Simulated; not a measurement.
# Ba2Au4S4, r2SCAN with spin-orbit coupling: a self-consistent calculation at fixed positions

Program: an electronic-structure code (development build), plane waves with its own PAW datasets. The cell is a crystal's, with a point defect. It was generated, and needn't be a real material.

## Input

Lengths are in Å, energies in eV and positions fractional. Keys for the starting density, mixing and convergence are left out.

```yaml
crystal:
  lattice:
    - [-0.027889, 6.576319, -0.014254]
    - [6.586217, -0.027889, 0.014111]
    - [3.265044, 3.288478, -6.556434]
  atoms:
    - { symbol: Ba, position: [0.39365, 0.648894, 0.754515] }
    - { symbol: Ba, position: [0.638813, 0.358872, 0.268939] }
    - { symbol: Au, position: [0.949542, 0.470096, 0.526926] }
    - { symbol: S, position: [0.526726, 0.047196, 0.961693] }
    - { symbol: Au, position: [0.976934, 0.992201, 0.496536] }
    - { symbol: Au, position: [0.008433, 0.984708, 0.005061] }
    - { symbol: S, position: [0.121483, 0.39928, 0.230465] }
    - { symbol: S, position: [0.376926, 0.183783, 0.74177] }
    - { symbol: S, position: [0.863817, 0.607002, 0.770808] }
    - { symbol: Au, position: [0.604945, 0.870695, 0.271619] }
kpoints:
  mp_grid: { grid: [3, 3, 3], shift: [0.5, 0.0, 0.5] }
magnetization:
  noncollinear: true
  spin_orbit: true
scf:
  occupations: { method: fermi_dirac }
hamiltonian:
  pseudopotentials: { kind: paw_fr }
  xc: r2scan
total_charge: 1
basis:
  ecutwfc: 500
```

## Result

- Free energy: -68092.5933 eV per cell, -6809.2593 eV per atom (its zero depends on the PAW datasets)
- Energy extrapolated to zero smearing: -68092.5061 eV per cell
- Valence electrons: 119
- k-points at the start of the run: 14
- Spin: spinor wavefunctions, with every site's spin moment under 0.01 μB

Electrons near each atom are the smooth valence density's integral over a sphere (radii in Å: Ba 1.40, Au 1.40, S 1.32). The spheres may overlap, only waves up to 11 Å⁻¹ are summed, and the values aren't ionic charges.

| Atom | Electrons |
|---|---|
| Ba 1 | 7.30 |
| Ba 2 | 7.30 |
| Au 3 | 17.78 |
| S 4 | 5.08 |
| Au 5 | 17.69 |
| Au 6 | 17.79 |
| S 7 | 5.30 |
| S 8 | 5.33 |
| S 9 | 5.34 |
| Au 10 | 17.87 |

Long-wave Fourier components of the smooth valence density, as its integral over the cell times exp(-iG·r), in electrons:

| h k l | d, Å | Re | Im |
|---|---|---|---|
| 0 0 1 | 6.556 | -13.8 | -8.63 |
| 0 1 0 | 5.895 | 18.3 | 5.90 |
| 1 0 1 | 5.888 | -1.73 | -0.77 |
| 0 1 1 | 5.875 | 18.5 | -9.61 |
| 1 0 0 | 5.868 | 24.1 | 15.7 |
| 1 -1 0 | 4.673 | 8.84 | 8.08 |
| 1 1 1 | 4.634 | 10.5 | 14.0 |
| 1 -1 1 | 3.817 | 25.1 | -3.12 |
| 1 -1 -1 | 3.795 | -4.69 | -3.01 |
| 1 1 2 | 3.784 | 25.1 | 0.73 |
| 1 1 0 | 3.784 | -2.42 | -3.96 |
| 0 1 -1 | 3.649 | 12.2 | 11.4 |
| 1 0 2 | 3.647 | 47.0 | -10.2 |
| 0 1 2 | 3.635 | 13.9 | -0.90 |

This state isn't known to be the ground state.
